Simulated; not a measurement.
# SnPd2Sc, HSE06: a self-consistent calculation at fixed positions

Program: an electronic-structure code (development build), plane waves with its own PAW datasets. The cell is strained, with displaced atoms. It was generated, and needn't be a real material.

## Input

Lengths are in Å, energies in eV and positions fractional. Keys for the starting density, mixing and convergence are left out.

```yaml
crystal:
  lattice:
    - [0.082464, 3.231363, 3.344115]
    - [3.310744, 0.011008, 3.41557]
    - [3.23365, 3.225724, 0.088103]
  atoms:
    - { symbol: Sn, position: [0.44149, 0.502287, 0.567192] }
    - { symbol: Pd, position: [0.253471, 0.251131, 0.241641] }
    - { symbol: Pd, position: [0.793649, 0.765576, 0.768038] }
    - { symbol: Sc, position: [0.018519, 0.023872, 0.955693] }
kpoints:
  mp_grid: { grid: [3, 3, 3], shift: [0, 0, 0] }
magnetization:
  spin_polarized: false
scf:
  occupations: { method: fermi_dirac, width: 0.1089 }
hamiltonian:
  pseudopotentials: { kind: paw }
  xc: hse06
basis:
  ecutwfc: 420
```

## Result

The hybrid ran on the mesh above. Its free energy and density were then corrected to a 5×5×5 mesh, by adding the change that a PBE run showed between the two meshes.

- Free energy: -22118.0746 eV per cell, -5529.5186 eV per atom (its zero depends on the PAW datasets)
- Valence electrons: 61
- k-points at the start of the run: 14
- Spin: not polarised

Electrons near each atom are the smooth valence density's integral over a sphere (radii in Å: Sn 1.40, Pd 1.40, Sc 1.40). The spheres may overlap, only waves up to 11 Å⁻¹ are summed, and the values aren't ionic charges.

| Atom | Electrons |
|---|---|
| Sn 1 | 12.54 |
| Pd 2 | 17.52 |
| Pd 3 | 17.57 |
| Sc 4 | 9.58 |

Long-wave Fourier components of the smooth valence density, as the integral over the cell of the density times exp(-iG·r), in electrons:

| h k l | d, Å | Re | Im |
|---|---|---|---|
| 1 1 1 | 3.835 | -9.02 | 2.37 |
| 0 1 0 | 3.818 | -1.13 | -1.04 |
| 1 0 0 | 3.710 | 1.73 | -4.79 |
| 0 0 1 | 3.702 | 0.55 | 5.87 |
| 1 1 0 | 3.333 | -9.51 | 6.29 |
| 0 1 1 | 3.228 | -10.0 | -0.80 |
| 1 0 1 | 3.223 | -8.61 | 4.93 |
| 1 2 1 | 2.377 | 28.4 | -6.20 |
| 2 1 1 | 2.323 | 26.4 | -4.91 |
| 0 1 -1 | 2.311 | 28.1 | 0.05 |
| 1 1 2 | 2.283 | 26.1 | -5.86 |
| 1 -1 0 | 2.279 | 28.0 | 0.73 |
| 1 0 -1 | 2.264 | 26.1 | 0.39 |
| 2 2 1 | 2.028 | 4.52 | -5.16 |

This state isn't known to be the ground state.
